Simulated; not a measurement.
# Rh2Bi4, r2SCAN: a self-consistent calculation at fixed positions

Program: an electronic-structure code (development build), plane waves with its own PAW datasets. The cell is a slab in vacuum. It was generated, and needn't be a real material.

## Input

Lengths are in Å, energies in eV and positions fractional. Keys for the starting density, mixing and convergence are left out.

```yaml
crystal:
  lattice:
    - [5.619966, 0.0, 0.0]
    - [-2.53158, 5.212784, 0.0]
    - [0.0, 0.0, 14.232579]
  atoms:
    - { symbol: Rh, position: [0.897804, 0.898916, 0.231496] }
    - { symbol: Rh, position: [0.445465, 0.446971, 0.22624] }
    - { symbol: Bi, position: [0.44007, 0.935331, 0.174018] }
    - { symbol: Bi, position: [0.095133, 0.265523, 0.054701] }
    - { symbol: Bi, position: [0.911018, 0.427382, 0.289325] }
    - { symbol: Bi, position: [0.755263, 0.561107, 0.061604] }
kpoints:
  mp_grid: { grid: [4, 4, 1], shift: [0.0, 0.5, 0.0] }
magnetization:
  spin_polarized: false
scf:
  occupations: { method: fermi_dirac, width: 0.0186 }
  lower_state_search: "off"
hamiltonian:
  pseudopotentials: { kind: paw }
  xc: r2scan
basis:
  ecutwfc: 500
```

## Result

- Free energy: -62472.6506 eV per cell, -10412.1084 eV per atom (its zero depends on the PAW datasets)
- Energy extrapolated to zero smearing: -62472.6476 eV per cell
- Valence electrons: 94
- k-points at the start of the run: 8
- Spin: not polarised

Electrons near each atom are the smooth valence density's integral over a sphere (radii in Å: Rh 1.40, Bi 1.40). The spheres may overlap, only waves up to 11 Å⁻¹ are summed, and the values aren't ionic charges.

| Atom | Electrons |
|---|---|
| Rh 1 | 16.05 |
| Rh 2 | 16.10 |
| Bi 3 | 12.77 |
| Bi 4 | 12.74 |
| Bi 5 | 12.75 |
| Bi 6 | 12.77 |

Long-wave Fourier components of the smooth valence density, as its integral over the cell times exp(-iG·r), in electrons:

| h k l | d, Å | Re | Im |
|---|---|---|---|
| 0 0 1 | 14.233 | 34.6 | -70.3 |
| 0 0 2 | 7.116 | -29.7 | -30.2 |
| 0 1 0 | 5.213 | -13.7 | -3.92 |
| 1 0 0 | 5.055 | 6.89 | 10.7 |
| 0 1 1 | 4.895 | -3.48 | 3.71 |
| 0 1 -1 | 4.895 | -4.91 | -10.0 |
| 1 -1 0 | 4.835 | 15.0 | -1.30 |
| 1 0 1 | 4.764 | 9.21 | 0.09 |
| 1 0 -1 | 4.764 | -6.61 | 2.64 |
| 0 0 3 | 4.744 | -4.19 | 15.6 |
| 1 -1 1 | 4.578 | 8.52 | -10.2 |
| 1 -1 -1 | 4.578 | 11.0 | 10.2 |
| 0 1 2 | 4.205 | -1.18 | -10.7 |
| 0 1 -2 | 4.205 | -5.61 | -3.51 |

This state isn't known to be the ground state.
